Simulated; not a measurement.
# Ag4Hg2S4, r2SCAN: a self-consistent calculation at fixed positions

Program: an electronic-structure code (development build), plane waves with its own PAW datasets. The cell matches entry 9009717 of the Crystallography Open Database, at 0.983 times its volume per atom.

## Input

Lengths are in Å, energies in eV and positions fractional. Keys for the starting density, mixing and convergence are left out.

```yaml
crystal:
  lattice:
    - [4.016501, 0.0, 0.0]
    - [0.0, 7.95962, 0.0]
    - [-1.926347, 0.0, 6.253934]
  atoms:
    - { symbol: Ag, position: [0.6297, 0.1511, 0.4081] }
    - { symbol: Ag, position: [0.3703, 0.6511, 0.0919] }
    - { symbol: Ag, position: [0.3703, 0.8489, 0.5919] }
    - { symbol: Ag, position: [0.6297, 0.3489, 0.9081] }
    - { symbol: Hg, position: [0.0, 0.0, 0.0] }
    - { symbol: Hg, position: [0.0, 0.5, 0.5] }
    - { symbol: S, position: [0.2014, 0.3705, 0.2338] }
    - { symbol: S, position: [0.7986, 0.8705, 0.2662] }
    - { symbol: S, position: [0.7986, 0.6295, 0.7662] }
    - { symbol: S, position: [0.2014, 0.1295, 0.7338] }
kpoints:
  mp_grid: { grid: [5, 3, 3], shift: [0.0, 0.5, 0.0] }
magnetization:
  spin_polarized: false
scf:
  occupations: { method: gaussian, width: 0.0177 }
  lower_state_search: "off"
hamiltonian:
  pseudopotentials: { kind: paw }
  xc: r2scan
basis:
  ecutwfc: 500
```

## Result

- Free energy: -61696.2487 eV per cell, -6169.6249 eV per atom (its zero depends on the PAW datasets)
- Energy extrapolated to zero smearing: -61696.2487 eV per cell
- Valence electrons: 140
- k-points at the start of the run: 16
- Spin: not polarised

Electrons near each atom are the smooth valence density's integral over a sphere (radii in Å: Ag 1.40, Hg 1.40, S 1.32). The spheres may overlap, only waves up to 11 Å⁻¹ are summed, and the values aren't ionic charges.

| Atom | Electrons |
|---|---|
| Ag 1 | 18.02 |
| Ag 2 | 18.02 |
| Ag 3 | 18.02 |
| Ag 4 | 18.02 |
| Hg 5 | 18.68 |
| Hg 6 | 18.68 |
| S 7 | 5.40 |
| S 8 | 5.40 |
| S 9 | 5.40 |
| S 10 | 5.40 |

Long-wave Fourier components of the smooth valence density, as its integral over the cell times exp(-iG·r), in electrons:

| h k l | d, Å | Re | Im |
|---|---|---|---|
| 0 1 1 | 4.918 | 0.29 | 0.00 |
| 0 1 -1 | 4.918 | 0.29 | 0.00 |
| 0 2 0 | 3.980 | 10.0 | 0.00 |
| 1 0 0 | 3.838 | -6.27 | 0.00 |
| 1 1 0 | 3.458 | 23.9 | 0.00 |
| 1 -1 0 | 3.458 | -23.9 | 0.00 |
| 1 1 -1 | 3.436 | 24.6 | 0.00 |
| 1 -1 -1 | 3.436 | 24.6 | 0.00 |
| 0 2 1 | 3.358 | -15.8 | 0.00 |
| 0 2 -1 | 3.358 | 15.8 | 0.00 |
| 0 0 2 | 3.127 | 35.8 | 0.00 |
| 0 1 2 | 2.910 | 35.4 | 0.00 |
| 0 1 -2 | 2.910 | -35.4 | 0.00 |
| 1 0 -2 | 2.874 | 42.1 | 0.00 |

This state isn't known to be the ground state.
